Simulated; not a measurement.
# ErIr3B2, PBE: a self-consistent calculation at fixed positions

Program: an electronic-structure code (development build), plane waves with its own PAW datasets. The cell is a known structure type with other elements put in, then strained and with its atoms displaced. It was generated, and needn't be a real material.

## Input

Lengths are in Å, energies in eV and positions fractional. Keys for the starting density, mixing and convergence are left out.

```yaml
crystal:
  lattice:
    - [2.785329, 4.808295, -4.0e-05]
    - [2.785262, -4.808256, -1.7e-05]
    - [0.019704, 8.0e-06, -3.219791]
  atoms:
    - { symbol: Er, position: [0.04146, 0.02072, 0.02631] }
    - { symbol: Ir, position: [0.545648, 0.503588, 0.520834] }
    - { symbol: Ir, position: [0.461812, 0.987614, 0.51453] }
    - { symbol: Ir, position: [0.017041, 0.477381, 0.48421] }
    - { symbol: B, position: [0.356526, 0.655532, 0.985574] }
    - { symbol: B, position: [0.693085, 0.345841, 0.966704] }
kpoints:
  mp_grid: { grid: [4, 4, 6], shift: [0.0, 0.0, 0.0] }
magnetization:
  spin_polarized: false
scf:
  occupations: { method: fermi_dirac }
  lower_state_search: "off"
hamiltonian:
  pseudopotentials: { kind: paw }
  xc: pbe
basis:
  ecutwfc: 420
```

## Result

- Free energy: -48206.6329 eV per cell, -8034.4388 eV per atom (its zero depends on the PAW datasets)
- Energy extrapolated to zero smearing: -48206.3118 eV per cell
- Valence electrons: 79
- k-points at the start of the run: 52
- Spin: not polarised

Electrons near each atom are the smooth valence density's integral over a sphere (radii in Å: Er 1.40, Ir 1.40, B 1.15). The spheres may overlap, only waves up to 11 Å⁻¹ are summed, and the values aren't ionic charges.

| Atom | Electrons |
|---|---|
| Er 1 | 20.04 |
| Ir 2 | 16.24 |
| Ir 3 | 16.11 |
| Ir 4 | 16.16 |
| B 5 | 2.90 |
| B 6 | 3.06 |

Long-wave Fourier components of the smooth valence density, as its integral over the cell times exp(-iG·r), in electrons:

| h k l | d, Å | Re | Im |
|---|---|---|---|
| 1 0 0 | 4.820 | 2.76 | -5.23 |
| 0 1 0 | 4.820 | 2.10 | -2.94 |
| 1 -1 0 | 4.808 | 2.67 | -4.51 |
| 0 0 1 | 3.220 | -13.7 | -0.69 |
| 1 1 0 | 2.785 | 5.74 | -11.7 |
| 2 -1 0 | 2.778 | 6.81 | 5.66 |
| 1 -2 0 | 2.778 | 6.30 | -2.34 |
| 1 0 1 | 2.684 | 18.9 | -7.80 |
| 0 1 1 | 2.684 | 20.2 | -3.24 |
| 1 -1 1 | 2.675 | 21.3 | -1.21 |
| 1 -1 -1 | 2.675 | 20.4 | 1.19 |
| 1 0 -1 | 2.671 | 20.8 | 2.40 |
| 0 1 -1 | 2.671 | 20.9 | 0.56 |
| 2 0 0 | 2.410 | 30.5 | -8.13 |

This state isn't known to be the ground state.
